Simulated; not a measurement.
# RbBr, PBE: a self-consistent calculation at fixed positions

Program: an electronic-structure code (development build), plane waves with its own PAW datasets. The cell is disordered. It was generated, and needn't be a real material.

## Input

Lengths are in Å, energies in eV and positions fractional. Keys for the starting density, mixing and convergence are left out.

```yaml
crystal:
  lattice:
    - [3.716824, 0.714677, 0.093578]
    - [-0.35569, 4.923786, -0.189897]
    - [-0.400624, -0.199181, 4.489064]
  atoms:
    - { symbol: Rb, position: [0.85425, 0.152079, 0.603284] }
    - { symbol: Br, position: [0.538098, 0.678707, 0.082178] }
kpoints:
  mp_grid: { grid: [5, 4, 4], shift: [0.0, 0.0, 0.5] }
magnetization:
  spin_polarized: false
scf:
  occupations: { method: fermi_dirac }
  lower_state_search: "off"
hamiltonian:
  pseudopotentials: { kind: paw }
  xc: pbe
basis:
  ecutwfc: 420
```

## Result

- Free energy: -6053.6430 eV per cell, -3026.8215 eV per atom (its zero depends on the PAW datasets)
- Energy extrapolated to zero smearing: -6053.6430 eV per cell
- Valence electrons: 16
- k-points at the start of the run: 40
- Spin: not polarised

Electrons near each atom are the smooth valence density's integral over a sphere (radii in Å: Rb 1.40, Br 1.40). The spheres may overlap, only waves up to 11 Å⁻¹ are summed, and the values aren't ionic charges.

| Atom | Electrons |
|---|---|
| Rb 1 | 7.44 |
| Br 2 | 6.07 |

Long-wave Fourier components of the smooth valence density, as its integral over the cell times exp(-iG·r), in electrons:

| h k l | d, Å | Re | Im |
|---|---|---|---|
| 0 1 0 | 4.895 | 1.38 | -0.42 |
| 0 0 1 | 4.489 | -0.53 | 1.22 |
| 1 0 0 | 3.753 | -0.74 | 5.20 |
| 0 1 -1 | 3.427 | -7.60 | 3.52 |
| 0 1 1 | 3.202 | 0.37 | 7.73 |
| 1 1 0 | 3.153 | 5.11 | -3.27 |
| 1 0 -1 | 2.973 | -2.74 | -4.91 |
| 1 -1 0 | 2.830 | 0.45 | 5.65 |
| 1 0 1 | 2.795 | -5.46 | 0.69 |
| 1 1 -1 | 2.706 | -1.49 | -3.77 |
| 1 1 1 | 2.471 | -2.93 | 0.32 |
| 0 2 0 | 2.448 | -2.07 | -4.17 |
| 1 -1 -1 | 2.402 | 2.67 | -0.14 |
| 1 -1 1 | 2.385 | 0.48 | -2.16 |

This state isn't known to be the ground state.
